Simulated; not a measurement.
# CsCdCl3, a composed functional: a self-consistent calculation at fixed positions

Program: an electronic-structure code (development build), plane waves with its own PAW datasets. The cell is strained, with displaced atoms. It was generated, and needn't be a real material.

## Input

Lengths are in Å, energies in eV and positions fractional. Keys for the starting density, mixing and convergence are left out.

```yaml
crystal:
  lattice:
    - [5.039694, -0.036927, 0.044555]
    - [-0.036927, 5.137309, -0.068108]
    - [0.044555, -0.068108, 5.096409]
  atoms:
    - { symbol: Cs, position: [0.025543, 0.994922, 0.015541] }
    - { symbol: Cd, position: [0.494026, 0.518758, 0.481522] }
    - { symbol: Cl, position: [0.99447, 0.50194, 0.484227] }
    - { symbol: Cl, position: [0.493231, 0.013278, 0.511219] }
    - { symbol: Cl, position: [0.467389, 0.475014, 0.016161] }
kpoints:
  mp_grid: { grid: [2, 2, 2], shift: [0, 0, 0] }
magnetization:
  spin_polarized: false
scf:
  occupations: { method: fermi_dirac }
hamiltonian:
  pseudopotentials: { kind: paw }
  xc: { preset: r2scan0, exx: 0.071 }
basis:
  ecutwfc: 500
```

## Result

The hybrid ran on the mesh above. Its free energy and density were then corrected to a 4×4×4 mesh, by adding the change that an r2SCAN run showed between the two meshes.

- Free energy: -17213.1291 eV per cell, -3442.6258 eV per atom (its zero depends on the PAW datasets)
- Valence electrons: 50
- k-points at the start of the run: 8
- Spin: not polarised

Electrons near each atom are the smooth valence density's integral over a sphere (radii in Å: Cs 1.40, Cd 1.40, Cl 1.28). The spheres may overlap, only waves up to 11 Å⁻¹ are summed, and the values aren't ionic charges.

| Atom | Electrons |
|---|---|
| Cs 1 | 6.70 |
| Cd 2 | 18.72 |
| Cl 3 | 6.30 |
| Cl 4 | 6.29 |
| Cl 5 | 6.31 |

Long-wave Fourier components of the smooth valence density, as its integral over the cell times exp(-iG·r), in electrons:

| h k l | d, Å | Re | Im |
|---|---|---|---|
| 0 1 0 | 5.136 | -16.5 | 0.91 |
| 0 0 1 | 5.095 | -16.6 | -3.28 |
| 1 0 0 | 5.039 | -16.6 | -2.74 |
| 0 1 -1 | 3.666 | 14.3 | -4.55 |
| 1 -1 0 | 3.622 | 14.3 | 0.97 |
| 1 0 1 | 3.614 | 14.3 | 0.08 |
| 1 1 0 | 3.571 | 14.1 | -0.09 |
| 0 1 1 | 3.570 | 14.5 | 0.53 |
| 1 0 -1 | 3.552 | 14.5 | -1.97 |
| 1 -1 1 | 2.997 | 0.49 | -3.95 |
| 1 1 -1 | 2.933 | -0.25 | 3.90 |
| 1 1 1 | 2.916 | -0.41 | -0.20 |
| 1 -1 -1 | 2.910 | -0.34 | 0.22 |
| 0 2 0 | 2.568 | 21.7 | -2.37 |

This state isn't known to be the ground state.
